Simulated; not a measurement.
# Au5Rh, PBE: a self-consistent calculation at fixed positions

Program: an electronic-structure code (development build), plane waves with its own PAW datasets. The cell is a known structure type with other elements put in, at an estimated volume. It was generated, and needn't be a real material.

## Input

Lengths are in Å, energies in eV and positions fractional. Keys for the starting density, mixing and convergence are left out.

```yaml
crystal:
  lattice:
    - [5.448575, 0.0, 0.0]
    - [-2.724288, 4.718605, 0.0]
    - [0.0, 0.0, 4.202683]
  atoms:
    - { symbol: Au, position: [0.3333, 0.6667, 0.0] }
    - { symbol: Au, position: [0.6666, 0.3333, 0.0] }
    - { symbol: Rh, position: [0.0, 0.0, 0.0] }
    - { symbol: Au, position: [0.5, 0.0, 0.5] }
    - { symbol: Au, position: [0.5, 0.5, 0.5] }
    - { symbol: Au, position: [0.0, 0.5, 0.5] }
kpoints:
  mp_grid: { grid: [4, 4, 4], shift: [0.0, 0.0, 0.5] }
magnetization:
  spin_polarized: false
scf:
  occupations: { method: fermi_dirac, width: 0.1142 }
  lower_state_search: "off"
hamiltonian:
  pseudopotentials: { kind: paw }
  xc: pbe
basis:
  ecutwfc: 420
```

## Result

- Free energy: -72145.8470 eV per cell, -12024.3078 eV per atom (its zero depends on the PAW datasets)
- Energy extrapolated to zero smearing: -72145.7218 eV per cell
- Valence electrons: 112
- k-points at the start of the run: 14
- Spin: not polarised

Electrons near each atom are the smooth valence density's integral over a sphere (radii in Å: Au 1.40, Rh 1.40). The spheres may overlap, only waves up to 11 Å⁻¹ are summed, and the values aren't ionic charges.

| Atom | Electrons |
|---|---|
| Au 1 | 18.11 |
| Au 2 | 18.11 |
| Rh 3 | 15.71 |
| Au 4 | 18.11 |
| Au 5 | 18.11 |
| Au 6 | 18.11 |

Long-wave Fourier components of the smooth valence density, as its integral over the cell times exp(-iG·r), in electrons:

| h k l | d, Å | Re | Im |
|---|---|---|---|
| 0 1 0 | 4.719 | -16.9 | 0.00 |
| 1 0 0 | 4.719 | -16.9 | 0.00 |
| 1 -1 0 | 4.719 | -16.9 | 0.00 |
| 0 0 1 | 4.203 | -1.38 | 0.00 |
| 0 1 1 | 3.138 | 11.1 | 0.00 |
| 0 1 -1 | 3.138 | 11.1 | 0.00 |
| 1 0 1 | 3.138 | 11.1 | 0.00 |
| 1 0 -1 | 3.138 | 11.1 | 0.00 |
| 1 -1 1 | 3.138 | 11.1 | 0.00 |
| 1 -1 -1 | 3.138 | 11.1 | 0.00 |
| 1 1 0 | 2.724 | 20.4 | 0.01 |
| 1 -2 0 | 2.724 | 20.4 | 0.01 |
| 2 -1 0 | 2.724 | 20.4 | 0.01 |
| 0 2 0 | 2.359 | 26.4 | 0.00 |

This state isn't known to be the ground state.
